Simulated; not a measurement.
# Se16La8Cu8, a composed functional: a self-consistent calculation at fixed positions

Program: an electronic-structure code (development build), plane waves with its own PAW datasets. The cell is a slab in vacuum. It was generated, and needn't be a real material.

## Input

Lengths are in Å, energies in eV and positions fractional. Keys for the starting density, mixing and convergence are left out.

```yaml
crystal:
  lattice:
    - [16.81543, 0.0, 0.0]
    - [-0.281546, 7.37953, 0.0]
    - [0.0, 0.0, 22.94623474]
  atoms:
    - { symbol: Se, position: [0.477269, 0.981543, 0.40238818] }
    - { symbol: Se, position: [0.040957, 0.95778, 0.53774641] }
    - { symbol: Se, position: [0.240906, 0.464202, 0.42575849] }
    - { symbol: Se, position: [0.808289, 0.412296, 0.54897887] }
    - { symbol: Se, position: [0.208451, 0.984289, 0.42809129] }
    - { symbol: Se, position: [0.792283, 0.938548, 0.56665805] }
    - { symbol: Se, position: [0.457702, 0.465332, 0.40408773] }
    - { symbol: Se, position: [0.032518, 0.448448, 0.54540699] }
    - { symbol: La, position: [0.931191, 0.147922, 0.47808492] }
    - { symbol: La, position: [0.49788, 0.107213, 0.62956886] }
    - { symbol: La, position: [0.61957, 0.298004, 0.38979801] }
    - { symbol: La, position: [0.184006, 0.250505, 0.52408549] }
    - { symbol: La, position: [0.348927, 0.738248, 0.47645581] }
    - { symbol: La, position: [0.927441, 0.698524, 0.60656412] }
    - { symbol: La, position: [0.08966, 0.696442, 0.43872164] }
    - { symbol: La, position: [0.666297, 0.642707, 0.57935722] }
    - { symbol: Se, position: [0.020761, 0.247252, 0.38709668] }
    - { symbol: Se, position: [0.597389, 0.215773, 0.52434725] }
    - { symbol: Se, position: [0.788199, 0.215482, 0.40731851] }
    - { symbol: Se, position: [0.369836, 0.160658, 0.5418544] }
    - { symbol: Se, position: [0.667615, 0.68478, 0.44516391] }
    - { symbol: Se, position: [0.2402, 0.631789, 0.57465009] }
    - { symbol: Se, position: [0.907078, 0.74373, 0.41818985] }
    - { symbol: Se, position: [0.487238, 0.6933, 0.56681451] }
    - { symbol: Cu, position: [0.723481, 0.031063, 0.48045851] }
    - { symbol: Cu, position: [0.291925, 0.961113, 0.61708027] }
    - { symbol: Cu, position: [0.896572, 0.440039, 0.37043115] }
    - { symbol: Cu, position: [0.478117, 0.407451, 0.50572709] }
    - { symbol: Cu, position: [0.556019, 0.905218, 0.47804784] }
    - { symbol: Cu, position: [0.136858, 0.88634, 0.62438715] }
    - { symbol: Cu, position: [0.780654, 0.51424, 0.4633629] }
    - { symbol: Cu, position: [0.369856, 0.464996, 0.59201784] }
kpoints:
  mp_grid: { grid: [1, 3, 1], shift: [0.5, 0.0, 0.0] }
magnetization:
  spin_polarized: false
scf:
  occupations: { method: fermi_dirac }
  lower_state_search: "off"
hamiltonian:
  pseudopotentials: { kind: paw }
  xc: { exchange: b88, correlation: pbe }
efield:
  axis: 3
  dipole_correction: true
basis:
  ecutwfc: 420
```

## Result

- Free energy: -190975.9437 eV per cell, -5967.9982 eV per atom (its zero depends on the PAW datasets)
- Energy extrapolated to zero smearing: -190975.6805 eV per cell
- Valence electrons: 496
- k-points at the start of the run: 2
- Spin: not polarised

Electrons near each atom are the smooth valence density's integral over a sphere (radii in Å: Se 1.40, La 1.40, Cu 1.40). The spheres may overlap, only waves up to 11 Å⁻¹ are summed, and the values aren't ionic charges.

| Atom | Electrons |
|---|---|
| Se 1 | 14.94 |
| Se 2 | 15.13 |
| Se 3 | 15.00 |
| Se 4 | 15.15 |
| Se 5 | 15.00 |
| Se 6 | 15.03 |
| Se 7 | 14.89 |
| Se 8 | 15.06 |
| La 9 | 8.28 |
| La 10 | 8.14 |
| La 11 | 8.12 |
| La 12 | 8.16 |
| La 13 | 8.14 |
| La 14 | 8.15 |
| La 15 | 8.12 |
| La 16 | 8.14 |
| Se 17 | 14.99 |
| Se 18 | 15.00 |
| Se 19 | 15.15 |
| Se 20 | 14.99 |
| Se 21 | 15.00 |
| Se 22 | 14.97 |
| Se 23 | 14.91 |
| Se 24 | 15.03 |
| Cu 25 | 18.38 |
| Cu 26 | 18.14 |
| Cu 27 | 18.23 |
| Cu 28 | 18.47 |
| Cu 29 | 18.44 |
| Cu 30 | 18.11 |
| Cu 31 | 18.70 |
| Cu 32 | 18.28 |

Long-wave Fourier components of the smooth valence density, as its integral over the cell times exp(-iG·r), in electrons:

| h k l | d, Å | Re | Im |
|---|---|---|---|
| 0 0 1 | 22.946 | -435 | -3.78 |
| 1 0 0 | 16.803 | -22.6 | 8.73 |
| 1 0 1 | 13.557 | 65.5 | -27.1 |
| 1 0 -1 | 13.557 | -15.4 | 0.30 |
| 0 0 2 | 11.473 | 281 | 6.49 |
| 1 0 2 | 9.475 | -91.0 | 43.8 |
| 1 0 -2 | 9.475 | 30.3 | 6.35 |
| 2 0 0 | 8.402 | -0.42 | 24.5 |
| 2 0 1 | 7.889 | 6.93 | -32.5 |
| 2 0 -1 | 7.889 | -1.12 | -2.08 |
| 0 0 3 | 7.649 | -101 | -6.29 |
| 0 1 0 | 7.380 | -11.2 | -3.02 |
| 0 1 1 | 7.025 | -18.1 | 25.5 |
| 0 1 -1 | 7.025 | 40.0 | -20.3 |

This state isn't known to be the ground state.
